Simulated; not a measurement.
# Cs4P6, PBE: a self-consistent calculation at fixed positions

Program: an electronic-structure code (development build), plane waves with its own PAW datasets. The cell is strained, with displaced atoms. It was generated, and needn't be a real material.

## Input

Lengths are in Å, energies in eV and positions fractional. Keys for the starting density, mixing and convergence are left out.

```yaml
crystal:
  lattice:
    - [-4.875503, -0.055805, 4.655321]
    - [4.806526, -0.062314, 4.582442]
    - [-0.039384, 7.338981, 4.525024]
  atoms:
    - { symbol: Cs, position: [0.762918, 0.252916, 0.491527] }
    - { symbol: Cs, position: [0.249134, 0.755514, 0.499089] }
    - { symbol: P, position: [0.124776, 0.126233, 0.143088] }
    - { symbol: P, position: [0.27477, 0.266299, 0.853416] }
    - { symbol: P, position: [0.865109, 0.878495, 0.862273] }
    - { symbol: P, position: [0.738903, 0.723446, 0.144633] }
    - { symbol: P, position: [0.863126, 0.856968, 0.285013] }
    - { symbol: P, position: [0.142379, 0.147505, 0.715789] }
    - { symbol: Cs, position: [0.723783, 0.277674, 0.000181] }
    - { symbol: Cs, position: [0.283286, 0.7112, 0.006165] }
kpoints:
  mp_grid: { grid: [3, 3, 3], shift: [0.0, 0.5, 0.0] }
magnetization:
  spin_polarized: false
scf:
  occupations: { method: fermi_dirac, width: 0.0189 }
  lower_state_search: "off"
hamiltonian:
  pseudopotentials: { kind: paw }
  xc: pbe
basis:
  ecutwfc: 420
```

## Result

- Free energy: -27221.6365 eV per cell, -2722.1637 eV per atom (its zero depends on the PAW datasets)
- Energy extrapolated to zero smearing: -27221.6365 eV per cell
- Valence electrons: 66
- k-points at the start of the run: 14
- Spin: not polarised

Electrons near each atom are the smooth valence density's integral over a sphere (radii in Å: Cs 1.40, P 1.39). The spheres may overlap, only waves up to 11 Å⁻¹ are summed, and the values aren't ionic charges.

| Atom | Electrons |
|---|---|
| Cs 1 | 6.70 |
| Cs 2 | 6.70 |
| P 3 | 4.82 |
| P 4 | 4.88 |
| P 5 | 4.80 |
| P 6 | 4.89 |
| P 7 | 4.87 |
| P 8 | 4.85 |
| Cs 9 | 6.73 |
| Cs 10 | 6.72 |

Long-wave Fourier components of the smooth valence density, as its integral over the cell times exp(-iG·r), in electrons:

| h k l | d, Å | Re | Im |
|---|---|---|---|
| 0 0 1 | 7.396 | 8.95 | -0.77 |
| 1 0 0 | 6.169 | 7.81 | 0.17 |
| 0 1 0 | 6.096 | 6.84 | -0.29 |
| 1 0 1 | 6.088 | 6.60 | -0.20 |
| 0 1 1 | 6.009 | 6.99 | 0.10 |
| 1 -1 0 | 4.841 | -1.24 | 0.51 |
| 1 1 1 | 4.617 | -4.00 | 0.10 |
| 1 -1 1 | 4.053 | 6.09 | 0.72 |
| 1 -1 -1 | 4.047 | 6.82 | -0.10 |
| 1 0 -1 | 4.012 | -6.61 | 0.66 |
| 0 1 -1 | 3.994 | -6.52 | -0.19 |
| 1 1 0 | 3.962 | 11.4 | -0.38 |
| 1 0 2 | 3.945 | -6.50 | 0.07 |
| 0 1 2 | 3.921 | -5.21 | 0.60 |

This state isn't known to be the ground state.
